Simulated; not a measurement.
# Ba4Sb4In2, r2SCANh: a self-consistent calculation at fixed positions

Program: an electronic-structure code (development build), plane waves with its own PAW datasets. The cell is a known structure type with other elements put in, at an estimated volume. It was generated, and needn't be a real material.

## Input

Lengths are in Å, energies in eV and positions fractional. Keys for the starting density, mixing and convergence are left out.

```yaml
crystal:
  lattice:
    - [0.0, 0.0, 7.16129]
    - [7.271183, -3.700108, 3.580645]
    - [7.271183, 3.700108, -3.580645]
  atoms:
    - { symbol: Ba, position: [0.29777, 0.06494, 0.66048] }
    - { symbol: Ba, position: [0.70223, 0.93506, 0.33952] }
    - { symbol: Ba, position: [0.20223, 0.66048, 0.06494] }
    - { symbol: Ba, position: [0.79777, 0.33952, 0.93506] }
    - { symbol: Sb, position: [0.29336, 0.81765, 0.40437] }
    - { symbol: Sb, position: [0.70664, 0.18235, 0.59563] }
    - { symbol: Sb, position: [0.20664, 0.40437, 0.81765] }
    - { symbol: Sb, position: [0.79336, 0.59563, 0.18235] }
    - { symbol: In, position: [0.25, 0.5, 0.5] }
    - { symbol: In, position: [0.75, 0.5, 0.5] }
kpoints:
  mp_grid: { grid: [2, 2, 2], shift: [0, 0, 0] }
magnetization:
  spin_polarized: false
scf:
  occupations: { method: fermi_dirac }
hamiltonian:
  pseudopotentials: { kind: paw }
  xc: r2scanh
basis:
  ecutwfc: 500
```

## Result

The hybrid ran on the mesh above. Its free energy and density were then corrected to a 4×3×3 mesh, by adding the change that an r2SCAN run showed between the two meshes.

- Free energy: -61087.5968 eV per cell, -6108.7597 eV per atom (its zero depends on the PAW datasets)
- Valence electrons: 126
- k-points at the start of the run: 5
- Spin: not polarised

Electrons near each atom are the smooth valence density's integral over a sphere (radii in Å: Ba 1.40, Sb 1.40, In 1.40). The spheres may overlap, only waves up to 11 Å⁻¹ are summed, and the values aren't ionic charges.

| Atom | Electrons |
|---|---|
| Ba 1 | 7.33 |
| Ba 2 | 7.33 |
| Ba 3 | 7.33 |
| Ba 4 | 7.33 |
| Sb 5 | 13.20 |
| Sb 6 | 13.20 |
| Sb 7 | 13.20 |
| Sb 8 | 13.20 |
| In 9 | 11.59 |
| In 10 | 11.59 |

Long-wave Fourier components of the smooth valence density, as its integral over the cell times exp(-iG·r), in electrons:

| h k l | d, Å | Re | Im |
|---|---|---|---|
| 0 1 1 | 7.271 | 27.9 | 0.00 |
| 0 0 1 | 6.595 | -27.8 | 0.00 |
| 0 1 0 | 6.595 | -27.8 | 0.00 |
| 1 0 -2 | 4.201 | -22.4 | 0.00 |
| 1 1 1 | 4.201 | -22.4 | 0.00 |
| 1 2 0 | 4.201 | 22.4 | 0.00 |
| 1 -1 -1 | 4.201 | 22.4 | 0.00 |
| 0 1 2 | 4.055 | -17.8 | 0.00 |
| 0 2 1 | 4.055 | -17.8 | 0.00 |
| 0 1 -1 | 3.700 | -33.5 | 0.00 |
| 0 2 2 | 3.636 | -38.7 | 0.00 |
| 2 1 -1 | 3.581 | 41.4 | 0.00 |
| 0 0 2 | 3.298 | 12.5 | 0.00 |
| 0 2 0 | 3.298 | 12.5 | 0.00 |

This state isn't known to be the ground state.
